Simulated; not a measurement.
# Li2Ca2N2, a composed functional: a self-consistent calculation at fixed positions

Program: an electronic-structure code (development build), plane waves with its own PAW datasets. The cell is a known structure type with other elements put in, then strained and with its atoms displaced. It was generated, and needn't be a real material.

## Input

Lengths are in Å, energies in eV and positions fractional. Keys for the starting density, mixing and convergence are left out.

```yaml
crystal:
  lattice:
    - [3.48119, 0.018165, 0.000265]
    - [0.018165, 3.508276, -0.032724]
    - [0.000561, -0.069279, 7.451629]
  atoms:
    - { symbol: Li, position: [0.008942, 0.492939, 0.085606] }
    - { symbol: Li, position: [0.520022, 0.973705, 0.930019] }
    - { symbol: Ca, position: [0.991509, 0.475817, 0.644439] }
    - { symbol: Ca, position: [0.510353, 0.993355, 0.361428] }
    - { symbol: "N", position: [0.005069, 0.52287, 0.342516] }
    - { symbol: "N", position: [0.489124, 0.00569, 0.672994] }
kpoints:
  mp_grid: { grid: [5, 5, 3], shift: [0.5, 0.0, 0.5] }
magnetization:
  spin_polarized: false
scf:
  occupations: { method: fermi_dirac }
  lower_state_search: "off"
hamiltonian:
  pseudopotentials: { kind: paw }
  xc: { exchange: r2scan, correlation: pbe }
basis:
  ecutwfc: 500
```

## Result

- Free energy: -4825.6397 eV per cell, -804.2733 eV per atom (its zero depends on the PAW datasets)
- Energy extrapolated to zero smearing: -4825.5866 eV per cell
- Valence electrons: 36
- k-points at the start of the run: 38
- Spin: not polarised

Electrons near each atom are the smooth valence density's integral over a sphere (radii in Å: Li 1.40, Ca 1.40, N 1.02). The spheres may overlap, only waves up to 11 Å⁻¹ are summed, and the values aren't ionic charges.

| Atom | Electrons |
|---|---|
| Li 1 | 2.99 |
| Li 2 | 2.96 |
| Ca 3 | 8.71 |
| Ca 4 | 8.69 |
| N 5 | 4.76 |
| N 6 | 4.74 |

Long-wave Fourier components of the smooth valence density, as the integral over the cell of the density times exp(-iG·r), in electrons:

| h k l | d, Å | Re | Im |
|---|---|---|---|
| 0 0 1 | 7.451 | -11.5 | 0.22 |
| 0 0 2 | 3.725 | -4.75 | 0.31 |
| 0 1 0 | 3.508 | 0.07 | -0.04 |
| 1 0 0 | 3.481 | 0.04 | 0.47 |
| 0 1 -1 | 3.197 | -1.15 | 1.27 |
| 1 0 1 | 3.154 | -0.22 | 0.78 |
| 1 0 -1 | 3.153 | -0.25 | -1.06 |
| 0 1 1 | 3.151 | 1.45 | -0.54 |
| 0 1 -2 | 2.578 | 1.77 | -7.12 |
| 1 0 2 | 2.544 | -0.52 | -7.15 |
| 1 0 -2 | 2.543 | 0.24 | 7.37 |
| 0 1 2 | 2.530 | -1.55 | 7.37 |
| 1 1 0 | 2.484 | -18.4 | -0.47 |
| 0 0 3 | 2.484 | 14.4 | -1.34 |

This state isn't known to be the ground state.
